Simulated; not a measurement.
# Sr2Au2Bi2, PBE: a self-consistent calculation at fixed positions

Program: an electronic-structure code (development build), plane waves with its own PAW datasets. The cell is strained, with displaced atoms. It was generated, and needn't be a real material.

## Input

Lengths are in Å, energies in eV and positions fractional. Keys for the starting density, mixing and convergence are left out.

```yaml
crystal:
  lattice:
    - [2.387656, 4.1887, -0.024515]
    - [-2.41003, 4.201617, -0.030529]
    - [0.010882, -0.057508, 8.740975]
  atoms:
    - { symbol: Sr, position: [0.321201, 0.351628, 0.246246] }
    - { symbol: Sr, position: [0.682779, 0.647652, 0.742266] }
    - { symbol: Au, position: [0.984905, 0.001034, 0.001032] }
    - { symbol: Au, position: [0.999526, 0.010405, 0.501275] }
    - { symbol: Bi, position: [0.339452, 0.343165, 0.737551] }
    - { symbol: Bi, position: [0.66814, 0.663704, 0.257343] }
kpoints:
  mp_grid: { grid: [4, 4, 2], shift: [0.5, 0.5, 0.0] }
magnetization:
  spin_polarized: false
scf:
  occupations: { method: methfessel_paxton, width: 0.0103 }
  lower_state_search: "off"
hamiltonian:
  pseudopotentials: { kind: paw }
  xc: pbe
basis:
  ecutwfc: 420
```

## Result

- Free energy: -58178.3774 eV per cell, -9696.3962 eV per atom (its zero depends on the PAW datasets)
- Energy extrapolated to zero smearing: -58178.3774 eV per cell
- Valence electrons: 88
- k-points at the start of the run: 16
- Spin: not polarised

Electrons near each atom are the smooth valence density's integral over a sphere (radii in Å: Sr 1.40, Au 1.40, Bi 1.40). The spheres may overlap, only waves up to 11 Å⁻¹ are summed, and the values aren't ionic charges.

| Atom | Electrons |
|---|---|
| Sr 1 | 8.29 |
| Sr 2 | 8.29 |
| Au 3 | 17.66 |
| Au 4 | 17.66 |
| Bi 5 | 13.04 |
| Bi 6 | 13.04 |

Long-wave Fourier components of the smooth valence density, as the integral over the cell of the density times exp(-iG·r), in electrons:

| h k l | d, Å | Re | Im |
|---|---|---|---|
| 0 0 1 | 8.740 | -1.94 | -0.01 |
| 0 0 2 | 4.370 | -4.76 | -2.09 |
| 1 1 0 | 4.195 | 13.9 | 0.87 |
| 0 1 0 | 4.174 | 10.6 | -0.83 |
| 1 0 0 | 4.155 | 13.3 | 1.76 |
| 1 1 -1 | 3.801 | 7.76 | 1.45 |
| 0 1 -1 | 3.780 | -6.39 | 1.08 |
| 1 1 1 | 3.763 | -6.53 | 2.88 |
| 1 0 -1 | 3.759 | -5.58 | 1.38 |
| 0 1 1 | 3.754 | 7.94 | 0.39 |
| 1 0 1 | 3.746 | 6.83 | 0.91 |
| 1 1 -2 | 3.046 | 33.8 | -0.13 |
| 0 1 -2 | 3.032 | 39.2 | -1.44 |
| 1 0 -2 | 3.018 | 36.9 | 0.64 |

This state isn't known to be the ground state.
